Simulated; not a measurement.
# La2H4, r2SCAN: a self-consistent calculation at fixed positions

Program: an electronic-structure code (development build), plane waves with its own PAW datasets. The cell is a known structure type with other elements put in, at an estimated volume. It was generated, and needn't be a real material.

## Input

Lengths are in Å, energies in eV and positions fractional. Keys for the starting density, mixing and convergence are left out.

```yaml
crystal:
  lattice:
    - [0.0, 3.719159, 3.719159]
    - [3.719159, 0.0, 3.719159]
    - [3.719159, 3.719159, 0.0]
  atoms:
    - { symbol: La, position: [0.0, 0.0, 0.0] }
    - { symbol: La, position: [0.25, 0.25, 0.25] }
    - { symbol: H, position: [0.625, 0.625, 0.625] }
    - { symbol: H, position: [0.125, 0.625, 0.625] }
    - { symbol: H, position: [0.625, 0.625, 0.125] }
    - { symbol: H, position: [0.625, 0.125, 0.625] }
kpoints:
  mp_grid: { grid: [4, 4, 4], shift: [0.0, 0.0, 0.0] }
magnetization:
  spin_polarized: false
scf:
  occupations: { method: fermi_dirac, width: 0.0608 }
  lower_state_search: "off"
hamiltonian:
  pseudopotentials: { kind: paw }
  xc: r2scan
basis:
  ecutwfc: 500
```

## Result

- Free energy: -12589.6956 eV per cell, -2098.2826 eV per atom (its zero depends on the PAW datasets)
- Energy extrapolated to zero smearing: -12589.6352 eV per cell
- Valence electrons: 26
- k-points at the start of the run: 8
- Spin: not polarised

Electrons near each atom are the smooth valence density's integral over a sphere (radii in Å: La 1.40, H 0.66). The spheres may overlap, only waves up to 11 Å⁻¹ are summed, and the values aren't ionic charges.

| Atom | Electrons |
|---|---|
| La 1 | 8.27 |
| La 2 | 8.27 |
| H 3 | 0.53 |
| H 4 | 0.53 |
| H 5 | 0.53 |
| H 6 | 0.53 |

Long-wave Fourier components of the smooth valence density, as its integral over the cell times exp(-iG·r), in electrons:

| h k l | d, Å | Re | Im |
|---|---|---|---|
| 0 1 0 | 4.295 | 5.00 | -5.00 |
| 1 0 0 | 4.295 | 5.00 | -5.00 |
| 0 0 1 | 4.295 | 5.00 | -5.00 |
| 1 1 1 | 4.295 | 5.00 | 5.00 |
| 1 -1 0 | 2.630 | 6.24 | 0.00 |
| 0 1 -1 | 2.630 | 6.24 | 0.00 |
| 1 0 -1 | 2.630 | 6.24 | 0.00 |
| 1 2 1 | 2.630 | 6.24 | 0.00 |
| 2 1 1 | 2.630 | 6.24 | 0.00 |
| 1 1 2 | 2.630 | 6.24 | 0.00 |
| 1 2 0 | 2.243 | 2.78 | 2.78 |
| 1 -1 1 | 2.243 | 2.78 | -2.78 |
| 1 -1 -1 | 2.243 | 2.78 | 2.78 |
| 2 1 0 | 2.243 | 2.78 | 2.78 |

This state isn't known to be the ground state.
